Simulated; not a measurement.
# Ag2Y2, r2SCAN: a self-consistent calculation at fixed positions

Program: an electronic-structure code (development build), plane waves with its own PAW datasets. The cell is a known structure type with other elements put in, at an estimated volume, with no exact symmetry. It was generated, and needn't be a real material.

## Input

Lengths are in Å, energies in eV and positions fractional. Keys for the starting density, mixing and convergence are left out.

```yaml
crystal:
  lattice:
    - [3.62337019, 0.02737274, -3.58412259]
    - [0.01385921, 3.57086, -0.01351353]
    - [3.53766422, 0.00034567, 3.49841562]
  atoms:
    - { symbol: Ag, position: [0.988223, 0.031285, 0.027217] }
    - { symbol: Ag, position: [0.530359, 0.944415, 0.486516] }
    - { symbol: "Y", position: [0.055314, 0.450583, 0.502299] }
    - { symbol: "Y", position: [0.488554, 0.536627, 0.030943] }
kpoints:
  mp_grid: { grid: [4, 5, 4], shift: [0.0, 0.0, 0.0] }
magnetization:
  spin_polarized: false
scf:
  occupations: { method: fermi_dirac }
  lower_state_search: "off"
hamiltonian:
  pseudopotentials: { kind: paw }
  xc: r2scan
basis:
  ecutwfc: 500
```

## Result

- Free energy: -22928.2605 eV per cell, -5732.0651 eV per atom (its zero depends on the PAW datasets)
- Energy extrapolated to zero smearing: -22928.2223 eV per cell
- Valence electrons: 60
- k-points at the start of the run: 42
- Spin: not polarised

Electrons near each atom are the smooth valence density's integral over a sphere (radii in Å: Ag 1.40, Y 1.40). The spheres may overlap, only waves up to 11 Å⁻¹ are summed, and the values aren't ionic charges.

| Atom | Electrons |
|---|---|
| Ag 1 | 18.21 |
| Ag 2 | 18.24 |
| Y 3 | 8.86 |
| Y 4 | 8.88 |

Long-wave Fourier components of the smooth valence density, as the integral over the cell of the density times exp(-iG·r), in electrons:

| h k l | d, Å | Re | Im |
|---|---|---|---|
| 1 0 0 | 5.096 | -0.21 | 0.95 |
| 0 0 1 | 4.975 | -0.33 | -5.59 |
| 1 0 1 | 3.580 | 16.2 | 0.12 |
| 0 1 0 | 3.571 | 15.2 | 1.60 |
| 1 0 -1 | 3.540 | 15.4 | -0.02 |
| 1 1 0 | 2.939 | 0.01 | -4.21 |
| 1 -1 0 | 2.910 | 2.12 | 14.2 |
| 0 1 1 | 2.901 | 0.55 | -6.13 |
| 0 1 -1 | 2.901 | 0.17 | -1.76 |
| 2 0 0 | 2.548 | 28.5 | -4.56 |
| 1 1 1 | 2.538 | 29.2 | -2.19 |
| 1 1 -1 | 2.523 | 30.0 | 1.39 |
| 1 -1 1 | 2.518 | 28.0 | -5.84 |
| 1 -1 -1 | 2.505 | 25.4 | -2.21 |

This state isn't known to be the ground state.
